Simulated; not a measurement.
# Ba2SrOsO6, PBE: a self-consistent calculation at fixed positions

Program: an electronic-structure code (development build), plane waves with its own PAW datasets. The cell is a known structure type with other elements put in, at an estimated volume. It was generated, and needn't be a real material.

## Input

Lengths are in Å, energies in eV and positions fractional. Keys for the starting density, mixing and convergence are left out.

```yaml
crystal:
  lattice:
    - [0.0, 4.232025, 4.232025]
    - [4.232025, 0.0, 4.232025]
    - [4.232025, 4.232025, 0.0]
  atoms:
    - { symbol: Ba, position: [0.25, 0.25, 0.25] }
    - { symbol: Ba, position: [0.75, 0.75, 0.75] }
    - { symbol: Sr, position: [0.5, 0.5, 0.5] }
    - { symbol: Os, position: [0.0, 0.0, 0.0] }
    - { symbol: O, position: [0.767, 0.233, 0.233] }
    - { symbol: O, position: [0.233, 0.767, 0.233] }
    - { symbol: O, position: [0.233, 0.767, 0.767] }
    - { symbol: O, position: [0.767, 0.233, 0.767] }
    - { symbol: O, position: [0.233, 0.233, 0.767] }
    - { symbol: O, position: [0.767, 0.767, 0.233] }
kpoints:
  mp_grid: { grid: [4, 4, 4], shift: [0.0, 0.0, 0.0] }
magnetization:
  spin_polarized: false
scf:
  occupations: { method: methfessel_paxton, width: 0.0205 }
  lower_state_search: "off"
hamiltonian:
  pseudopotentials: { kind: paw }
  xc: pbe
basis:
  ecutwfc: 420
```

## Result

- Free energy: -30238.9683 eV per cell, -3023.8968 eV per atom (its zero depends on the PAW datasets)
- Energy extrapolated to zero smearing: -30238.9681 eV per cell
- Valence electrons: 82
- k-points at the start of the run: 8
- Spin: not polarised

Electrons near each atom are the smooth valence density's integral over a sphere (radii in Å: Ba 1.40, Sr 1.40, Os 1.40, O 0.95). The spheres may overlap, only waves up to 11 Å⁻¹ are summed, and the values aren't ionic charges.

| Atom | Electrons |
|---|---|
| Ba 1 | 7.34 |
| Ba 2 | 7.34 |
| Sr 3 | 8.56 |
| Os 4 | 15.41 |
| O 5 | 5.67 |
| O 6 | 5.67 |
| O 7 | 5.67 |
| O 8 | 5.67 |
| O 9 | 5.67 |
| O 10 | 5.67 |

Long-wave Fourier components of the smooth valence density, as the integral over the cell of the density times exp(-iG·r), in electrons:

| h k l | d, Å | Re | Im |
|---|---|---|---|
| 0 0 1 | 4.887 | 8.66 | 0.00 |
| 0 1 0 | 4.887 | 8.66 | 0.00 |
| 1 0 0 | 4.887 | 8.66 | 0.00 |
| 1 1 1 | 4.887 | 8.66 | 0.00 |
| 0 1 1 | 4.232 | 17.8 | 0.00 |
| 1 0 1 | 4.232 | 17.8 | 0.00 |
| 1 1 0 | 4.232 | 17.8 | 0.00 |
| 0 1 -1 | 2.993 | 11.7 | 0.00 |
| 1 0 -1 | 2.993 | 11.7 | 0.00 |
| 1 1 2 | 2.993 | 11.7 | 0.00 |
| 1 2 1 | 2.993 | 11.7 | 0.00 |
| 1 -1 0 | 2.993 | 11.7 | 0.00 |
| 2 1 1 | 2.993 | 11.7 | 0.00 |
| 0 1 2 | 2.552 | 2.74 | 0.00 |

This state isn't known to be the ground state.
